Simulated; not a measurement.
# Ti2MnSnTe4, PBE0: a self-consistent calculation at fixed positions

Program: an electronic-structure code (development build), plane waves with its own PAW datasets. The cell is a known structure type with other elements put in, at an estimated volume. It was generated, and needn't be a real material.

## Input

Lengths are in Å, energies in eV and positions fractional. Keys for the starting density, mixing and convergence are left out.

```yaml
crystal:
  lattice:
    - [-4.073899, 4.073899, 3.426679]
    - [4.073899, -4.073899, 3.426679]
    - [4.073899, 4.073899, -3.426679]
  atoms:
    - { symbol: Ti, position: [0.5, 0.0, 0.5] }
    - { symbol: Ti, position: [0.0, 0.5, 0.5] }
    - { symbol: Mn, position: [0.5, 0.5, 0.0] }
    - { symbol: Sn, position: [0.0, 0.0, 0.0] }
    - { symbol: Te, position: [0.4262, 0.4262, 0.3588] }
    - { symbol: Te, position: [0.5738, 0.9326, 0.0] }
    - { symbol: Te, position: [0.0674, 0.0674, 0.6412] }
    - { symbol: Te, position: [0.9326, 0.5738, 0.0] }
kpoints:
  mp_grid: { grid: [2, 2, 2], shift: [0, 0, 0] }
magnetization:
  spin_polarized: false
scf:
  occupations: { method: fermi_dirac, width: 0.0167 }
hamiltonian:
  pseudopotentials: { kind: paw }
  xc: pbe0
basis:
  ecutwfc: 420
```

## Result

The hybrid ran on the mesh above. Its free energy and density were then corrected to a 4×4×3 mesh, by adding the change that a PBE run showed between the two meshes.

- Free energy: -42852.1476 eV per cell, -5356.5184 eV per atom (its zero depends on the PAW datasets)
- Valence electrons: 117
- k-points at the start of the run: 4
- Spin: not polarised

Electrons near each atom are the smooth valence density's integral over a sphere (radii in Å: Ti 1.40, Mn 1.40, Sn 1.40, Te 1.40). The spheres may overlap, only waves up to 11 Å⁻¹ are summed, and the values aren't ionic charges.

| Atom | Electrons |
|---|---|
| Ti 1 | 10.30 |
| Ti 2 | 10.30 |
| Mn 3 | 14.23 |
| Sn 4 | 12.43 |
| Te 5 | 14.14 |
| Te 6 | 14.14 |
| Te 7 | 14.14 |
| Te 8 | 14.14 |

Long-wave Fourier components of the smooth valence density, as its integral over the cell times exp(-iG·r), in electrons:

| h k l | d, Å | Re | Im |
|---|---|---|---|
| 0 0 1 | 5.761 | 14.9 | 0.00 |
| 1 -1 0 | 5.761 | 14.9 | 0.00 |
| 0 1 0 | 5.245 | -1.34 | 0.00 |
| 0 1 -1 | 5.245 | -1.34 | 0.00 |
| 1 0 0 | 5.245 | -1.34 | 0.00 |
| 1 0 -1 | 5.245 | -1.34 | 0.00 |
| 1 -1 1 | 4.074 | 10.3 | 0.00 |
| 1 -1 -1 | 4.074 | 10.3 | 0.00 |
| 1 1 -1 | 3.427 | -6.11 | 0.00 |
| 0 1 1 | 3.217 | -2.48 | 27.9 |
| 0 1 -2 | 3.217 | -2.47 | 27.9 |
| 1 0 1 | 3.217 | -2.48 | 27.9 |
| 1 0 -2 | 3.217 | -2.47 | 27.9 |
| 1 -2 0 | 3.217 | -2.48 | 27.9 |

This state isn't known to be the ground state.
